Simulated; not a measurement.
# O2Br3Y7, r2SCAN: a self-consistent calculation at fixed positions

Program: an electronic-structure code (development build), plane waves with its own PAW datasets. The cell is a known structure type with other elements put in, at an estimated volume. It was generated, and needn't be a real material.

## Input

Lengths are in Å, energies in eV and positions fractional. Keys for the starting density, mixing and convergence are left out.

```yaml
crystal:
  lattice:
    - [0.0, 4.675063, 0.0]
    - [4.675063, 0.0, 0.0]
    - [2.337531, 2.337531, -12.518972]
  atoms:
    - { symbol: O, position: [0.0933, 0.0933, 0.8134] }
    - { symbol: O, position: [0.9067, 0.9067, 0.1866] }
    - { symbol: Br, position: [0.3134, 0.3134, 0.3732] }
    - { symbol: Br, position: [0.6866, 0.6866, 0.6268] }
    - { symbol: "Y", position: [0.5933, 0.0933, 0.8134] }
    - { symbol: "Y", position: [0.0933, 0.5933, 0.8134] }
    - { symbol: "Y", position: [0.4067, 0.9067, 0.1866] }
    - { symbol: "Y", position: [0.9067, 0.4067, 0.1866] }
    - { symbol: "Y", position: [0.0, 0.0, 0.0] }
    - { symbol: Br, position: [0.5, 0.5, 0.0] }
    - { symbol: "Y", position: [0.1865, 0.1865, 0.627] }
    - { symbol: "Y", position: [0.8135, 0.8135, 0.373] }
kpoints:
  mp_grid: { grid: [4, 4, 2], shift: [0.0, 0.0, 0.5] }
magnetization:
  spin_polarized: false
scf:
  occupations: { method: fermi_dirac, width: 0.0818 }
  lower_state_search: "off"
hamiltonian:
  pseudopotentials: { kind: paw }
  xc: r2scan
basis:
  ecutwfc: 500
```

## Result

- Free energy: -36539.9210 eV per cell, -3044.9934 eV per atom (its zero depends on the PAW datasets)
- Energy extrapolated to zero smearing: -36539.7545 eV per cell
- Valence electrons: 110
- k-points at the start of the run: 10
- Spin: not polarised

Electrons near each atom are the smooth valence density's integral over a sphere (radii in Å: O 0.95, Br 1.40, Y 1.40). The spheres may overlap, only waves up to 11 Å⁻¹ are summed, and the values aren't ionic charges.

| Atom | Electrons |
|---|---|
| O 1 | 5.78 |
| O 2 | 5.78 |
| Br 3 | 6.08 |
| Br 4 | 6.08 |
| Y 5 | 9.13 |
| Y 6 | 9.13 |
| Y 7 | 9.13 |
| Y 8 | 9.13 |
| Y 9 | 9.10 |
| Br 10 | 6.09 |
| Y 11 | 8.93 |
| Y 12 | 8.93 |

Long-wave Fourier components of the smooth valence density, as its integral over the cell times exp(-iG·r), in electrons:

| h k l | d, Å | Re | Im |
|---|---|---|---|
| 0 0 1 | 12.519 | 14.0 | 0.00 |
| 0 0 2 | 6.260 | -19.1 | 0.00 |
| 0 1 0 | 4.596 | 14.1 | 0.00 |
| 0 1 1 | 4.596 | 14.1 | 0.00 |
| 1 0 0 | 4.596 | 14.1 | 0.00 |
| 1 0 1 | 4.596 | 14.1 | 0.00 |
| 0 0 3 | 4.173 | -8.01 | 0.00 |
| 0 1 2 | 4.079 | -4.22 | 0.00 |
| 1 0 2 | 4.079 | -4.22 | 0.00 |
| 0 1 -1 | 4.079 | -4.21 | 0.00 |
| 1 0 -1 | 4.079 | -4.21 | 0.00 |
| 0 1 3 | 3.417 | -2.29 | 0.00 |
| 1 0 3 | 3.417 | -2.29 | 0.00 |
| 0 1 -2 | 3.417 | -2.31 | 0.00 |

This state isn't known to be the ground state.
